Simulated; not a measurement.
# TbNiTl6Ba2, a composed functional: a self-consistent calculation at fixed positions

Program: an electronic-structure code (development build), plane waves with its own PAW datasets. The cell is a known structure type with other elements put in, then strained and with its atoms displaced. It was generated, and needn't be a real material.

## Input

Lengths are in Å, energies in eV and positions fractional. Keys for the starting density, mixing and convergence are left out.

```yaml
crystal:
  lattice:
    - [0.108914, 4.869372, 5.223079]
    - [5.125937, -0.006628, 5.338621]
    - [5.189794, 5.048771, -0.070485]
  atoms:
    - { symbol: Tb, position: [0.505617, 0.491765, 0.49388] }
    - { symbol: Ni, position: [0.99758, 0.991928, 0.005824] }
    - { symbol: Tl, position: [0.787741, 0.24399, 0.21385] }
    - { symbol: Tl, position: [0.229344, 0.763145, 0.252817] }
    - { symbol: Tl, position: [0.225044, 0.773717, 0.762942] }
    - { symbol: Tl, position: [0.773706, 0.237221, 0.764647] }
    - { symbol: Tl, position: [0.230288, 0.225082, 0.763483] }
    - { symbol: Tl, position: [0.740314, 0.801543, 0.238501] }
    - { symbol: Ba, position: [0.253679, 0.252267, 0.256744] }
    - { symbol: Ba, position: [0.755881, 0.750299, 0.769045] }
kpoints:
  mp_grid: { grid: [3, 3, 3], shift: [0.0, 0.0, 0.5] }
magnetization:
  spin_polarized: false
scf:
  occupations: { method: fermi_dirac }
  lower_state_search: "off"
hamiltonian:
  pseudopotentials: { kind: paw }
  xc:
    exchange: { pbe: { weight: 1.0, kappa: 0.699, mu: 0.1733 } }
    correlation: pbe
basis:
  ecutwfc: 420
```

## Result

- Free energy: -95683.5512 eV per cell, -9568.3551 eV per atom (its zero depends on the PAW datasets)
- Energy extrapolated to zero smearing: -95683.0375 eV per cell
- Valence electrons: 135
- k-points at the start of the run: 14
- Spin: not polarised

Electrons near each atom are the smooth valence density's integral over a sphere (radii in Å: Tb 1.40, Ni 1.38, Tl 1.40, Ba 1.40). The spheres may overlap, only waves up to 11 Å⁻¹ are summed, and the values aren't ionic charges.

| Atom | Electrons |
|---|---|
| Tb 1 | 17.30 |
| Ni 2 | 18.53 |
| Tl 3 | 11.53 |
| Tl 4 | 11.54 |
| Tl 5 | 11.48 |
| Tl 6 | 11.55 |
| Tl 7 | 11.45 |
| Tl 8 | 11.46 |
| Ba 9 | 7.38 |
| Ba 10 | 7.39 |

Long-wave Fourier components of the smooth valence density, as its integral over the cell times exp(-iG·r), in electrons:

| h k l | d, Å | Re | Im |
|---|---|---|---|
| 0 0 1 | 6.037 | 6.60 | -1.10 |
| 0 1 0 | 5.929 | 9.03 | -0.55 |
| 1 1 1 | 5.927 | 6.96 | -0.50 |
| 1 0 0 | 5.756 | 8.21 | 0.68 |
| 1 1 0 | 5.313 | 40.1 | -0.53 |
| 0 1 1 | 5.101 | 39.5 | -0.51 |
| 1 0 1 | 4.958 | 39.4 | 4.81 |
| 1 2 1 | 3.697 | 22.5 | 2.85 |
| 0 1 -1 | 3.693 | 21.7 | 0.35 |
| 1 0 -1 | 3.662 | 21.9 | 1.15 |
| 1 1 2 | 3.618 | 20.9 | 0.43 |
| 2 1 1 | 3.561 | 21.1 | -1.74 |
| 1 -1 0 | 3.495 | 20.6 | 0.82 |
| 1 1 -1 | 3.207 | -0.05 | 1.00 |

This state isn't known to be the ground state.
